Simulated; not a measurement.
# F2AuAgCu, a composed functional: a self-consistent calculation at fixed positions

Program: an electronic-structure code (development build), plane waves with its own PAW datasets. The cell is a crystal's, with a point defect. It was generated, and needn't be a real material.

## Input

Lengths are in Å, energies in eV and positions fractional. Keys for the starting density, mixing and convergence are left out.

```yaml
crystal:
  lattice:
    - [2.823808, -0.013633, -0.057212]
    - [-0.017697, 3.746051, 0.050195]
    - [-0.126069, 0.085207, 6.175565]
  atoms:
    - { symbol: F, position: [0.508433, 0.493744, 0.776596] }
    - { symbol: Au, position: [0.515133, 0.988564, 0.533251] }
    - { symbol: Ag, position: [0.0205, 0.488862, 0.45701] }
    - { symbol: F, position: [0.022057, 0.962943, 0.23099] }
    - { symbol: Cu, position: [0.505607, 0.17919, 0.009494] }
kpoints:
  mp_grid: { grid: [4, 3, 2], shift: [0, 0, 0] }
magnetization:
  spin_polarized: false
scf:
  occupations: { method: fermi_dirac }
hamiltonian:
  pseudopotentials: { kind: paw }
  xc:
    exchange: pbe
    correlation: pbe
    exx: { coeff: 0.284, omega: 0.175 }
basis:
  ecutwfc: 420
```

## Result

The hybrid ran on the mesh above. Its free energy and density were then corrected to a 6×5×3 mesh, by adding the change that a PBE run showed between the two meshes.

- Free energy: -28981.0269 eV per cell, -5796.2054 eV per atom (its zero depends on the PAW datasets)
- Valence electrons: 71
- k-points at the start of the run: 14
- Spin: not polarised

Electrons near each atom are the smooth valence density's integral over a sphere (radii in Å: F 0.96, Au 1.40, Ag 1.40, Cu 1.40). The spheres may overlap, only waves up to 11 Å⁻¹ are summed, and the values aren't ionic charges.

| Atom | Electrons |
|---|---|
| F 1 | 6.76 |
| Au 2 | 18.41 |
| Ag 3 | 18.76 |
| F 4 | 6.77 |
| Cu 5 | 18.61 |

Long-wave Fourier components of the smooth valence density, as its integral over the cell times exp(-iG·r), in electrons:

| h k l | d, Å | Re | Im |
|---|---|---|---|
| 0 0 1 | 6.170 | -13.3 | -2.12 |
| 0 1 0 | 3.745 | 5.98 | -13.2 |
| 0 1 1 | 3.240 | 7.03 | -18.7 |
| 0 1 -1 | 3.164 | 6.48 | -8.02 |
| 0 0 2 | 3.085 | 26.2 | 0.55 |
| 1 0 0 | 2.822 | -13.3 | -0.43 |
| 1 0 -1 | 2.607 | -13.2 | 15.0 |
| 1 0 1 | 2.528 | -16.0 | -12.9 |
| 0 1 2 | 2.413 | 4.71 | -25.3 |
| 0 1 -2 | 2.350 | 5.49 | -0.27 |
| 1 -1 0 | 2.263 | -15.3 | -9.85 |
| 1 1 0 | 2.244 | -14.3 | 12.6 |
| 1 -1 -1 | 2.159 | 13.8 | -15.5 |
| 1 0 -2 | 2.126 | -12.3 | -6.35 |

This state isn't known to be the ground state.
